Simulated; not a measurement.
# Ba2SbNbP6, BLYP: a self-consistent calculation at fixed positions

Program: an electronic-structure code (development build), plane waves with its own PAW datasets. The cell is a known structure type with other elements put in, at an estimated volume. It was generated, and needn't be a real material.

## Input

Lengths are in Å, energies in eV and positions fractional. Keys for the starting density, mixing and convergence are left out.

```yaml
crystal:
  lattice:
    - [1.926954, 3.343115, 5.42599]
    - [1.926954, -3.343115, 5.42599]
    - [3.854084, 0.0, -5.42599]
  atoms:
    - { symbol: Ba, position: [0.2524, 0.2524, 0.7546] }
    - { symbol: Ba, position: [0.7476, 0.7476, 0.2454] }
    - { symbol: Sb, position: [0.0, 0.0, 0.0] }
    - { symbol: Nb, position: [0.5, 0.5, 0.5] }
    - { symbol: P, position: [0.281, 0.281, 0.356] }
    - { symbol: P, position: [0.719, 0.719, 0.644] }
    - { symbol: P, position: [0.274, 0.758, 0.7323] }
    - { symbol: P, position: [0.242, 0.726, 0.2677] }
    - { symbol: P, position: [0.726, 0.242, 0.2677] }
    - { symbol: P, position: [0.758, 0.274, 0.7323] }
kpoints:
  mp_grid: { grid: [4, 4, 4], shift: [0.0, 0.0, 0.0] }
magnetization:
  spin_polarized: false
scf:
  occupations: { method: fermi_dirac, width: 0.0457 }
  lower_state_search: "off"
hamiltonian:
  pseudopotentials: { kind: paw }
  xc: blyp
basis:
  ecutwfc: 420
```

## Result

- Free energy: -27556.0728 eV per cell, -2755.6073 eV per atom (its zero depends on the PAW datasets)
- Energy extrapolated to zero smearing: -27556.0506 eV per cell
- Valence electrons: 78
- k-points at the start of the run: 24
- Spin: not polarised

Electrons near each atom are the smooth valence density's integral over a sphere (radii in Å: Ba 1.40, Sb 1.40, Nb 1.40, P 1.39). The spheres may overlap, only waves up to 11 Å⁻¹ are summed, and the values aren't ionic charges.

| Atom | Electrons |
|---|---|
| Ba 1 | 7.45 |
| Ba 2 | 7.45 |
| Sb 3 | 13.25 |
| Nb 4 | 13.03 |
| P 5 | 4.90 |
| P 6 | 4.90 |
| P 7 | 4.83 |
| P 8 | 4.83 |
| P 9 | 4.83 |
| P 10 | 4.83 |

Long-wave Fourier components of the smooth valence density, as its integral over the cell times exp(-iG·r), in electrons:

| h k l | d, Å | Re | Im |
|---|---|---|---|
| 0 1 0 | 5.454 | -0.51 | 0.00 |
| 1 0 0 | 5.454 | -0.51 | 0.00 |
| 0 0 1 | 5.448 | -3.99 | 0.00 |
| 1 1 -1 | 5.426 | -0.64 | 0.00 |
| 0 1 -1 | 4.717 | 15.3 | 0.00 |
| 1 0 -1 | 4.717 | 15.3 | 0.00 |
| 1 1 0 | 4.713 | 16.1 | 0.00 |
| 1 -1 0 | 3.343 | 21.2 | 0.00 |
| 0 1 1 | 3.339 | 22.5 | 0.00 |
| 1 0 1 | 3.339 | 22.5 | 0.00 |
| 1 2 -1 | 3.329 | 21.1 | 0.00 |
| 2 1 -1 | 3.329 | 21.1 | 0.00 |
| 1 1 -2 | 3.328 | 19.7 | 0.00 |
| 1 -1 1 | 2.849 | 0.79 | 0.00 |

This state isn't known to be the ground state.
